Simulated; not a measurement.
# SrIn3Mg4NF3, PBE: a self-consistent calculation at fixed positions

Program: an electronic-structure code (development build), plane waves with its own PAW datasets. The cell is a stack of two films. It was generated, and needn't be a real material.

## Input

Lengths are in Å, energies in eV and positions fractional. Keys for the starting density, mixing and convergence are left out.

```yaml
crystal:
  lattice:
    - [4.505386, -0.00284, 0.028809]
    - [0.00284, -4.602012, 0.048518]
    - [0.074867, -0.126087, 11.881214]
  atoms:
    - { symbol: Sr, position: [0.425375, 0.395714, 0.224233] }
    - { symbol: In, position: [0.92453, 0.957213, 0.086798] }
    - { symbol: In, position: [0.945748, 0.943118, 0.365935] }
    - { symbol: In, position: [0.958225, 0.406314, 0.504056] }
    - { symbol: Mg, position: [0.445783, 0.937422, 0.51921] }
    - { symbol: Mg, position: [0.902911, 0.335644, 0.890927] }
    - { symbol: Mg, position: [0.91942, 0.832491, 0.746006] }
    - { symbol: Mg, position: [0.376792, 0.336333, 0.732923] }
    - { symbol: "N", position: [0.882069, 0.359302, 0.71572] }
    - { symbol: F, position: [0.373454, 0.834312, 0.720342] }
    - { symbol: F, position: [0.356624, 0.338108, 0.895524] }
    - { symbol: F, position: [0.83115, 0.831502, 0.900852] }
kpoints:
  mp_grid: { grid: [4, 4, 2], shift: [0.5, 0.5, 0.0] }
magnetization:
  spin_polarized: false
scf:
  occupations: { method: fermi_dirac }
  lower_state_search: "off"
hamiltonian:
  pseudopotentials: { kind: paw }
  xc: pbe
basis:
  ecutwfc: 420
```

## Result

- Free energy: -30848.5285 eV per cell, -2570.7107 eV per atom (its zero depends on the PAW datasets)
- Energy extrapolated to zero smearing: -30848.4857 eV per cell
- Valence electrons: 115
- k-points at the start of the run: 16
- Spin: not polarised

Electrons near each atom are the smooth valence density's integral over a sphere (radii in Å: Sr 1.40, In 1.40, Mg 1.40, N 1.02, F 0.96). The spheres may overlap, only waves up to 11 Å⁻¹ are summed, and the values aren't ionic charges.

| Atom | Electrons |
|---|---|
| Sr 1 | 7.97 |
| In 2 | 11.39 |
| In 3 | 11.56 |
| In 4 | 11.47 |
| Mg 5 | 8.86 |
| Mg 6 | 9.16 |
| Mg 7 | 9.39 |
| Mg 8 | 9.27 |
| N 9 | 4.75 |
| F 10 | 6.71 |
| F 11 | 6.73 |
| F 12 | 6.74 |

Long-wave Fourier components of the smooth valence density, as its integral over the cell times exp(-iG·r), in electrons:

| h k l | d, Å | Re | Im |
|---|---|---|---|
| 0 0 1 | 11.879 | -3.29 | 21.6 |
| 0 0 2 | 5.939 | -6.03 | 10.7 |
| 0 1 0 | 4.601 | 8.82 | -5.22 |
| 1 0 0 | 4.505 | 20.1 | 6.61 |
| 0 1 1 | 4.322 | 0.96 | -12.0 |
| 0 1 -1 | 4.260 | -3.48 | 5.36 |
| 1 0 1 | 4.230 | 5.82 | 3.54 |
| 1 0 -1 | 4.195 | 1.42 | 8.62 |
| 0 0 3 | 3.959 | -11.7 | -11.4 |
| 0 1 2 | 3.675 | 10.0 | -3.87 |
| 1 0 2 | 3.611 | 3.07 | 18.3 |
| 0 1 -2 | 3.601 | 1.44 | 1.46 |
| 1 0 -2 | 3.568 | 16.2 | -2.55 |
| 1 1 0 | 3.221 | -0.81 | 12.2 |

This state isn't known to be the ground state.
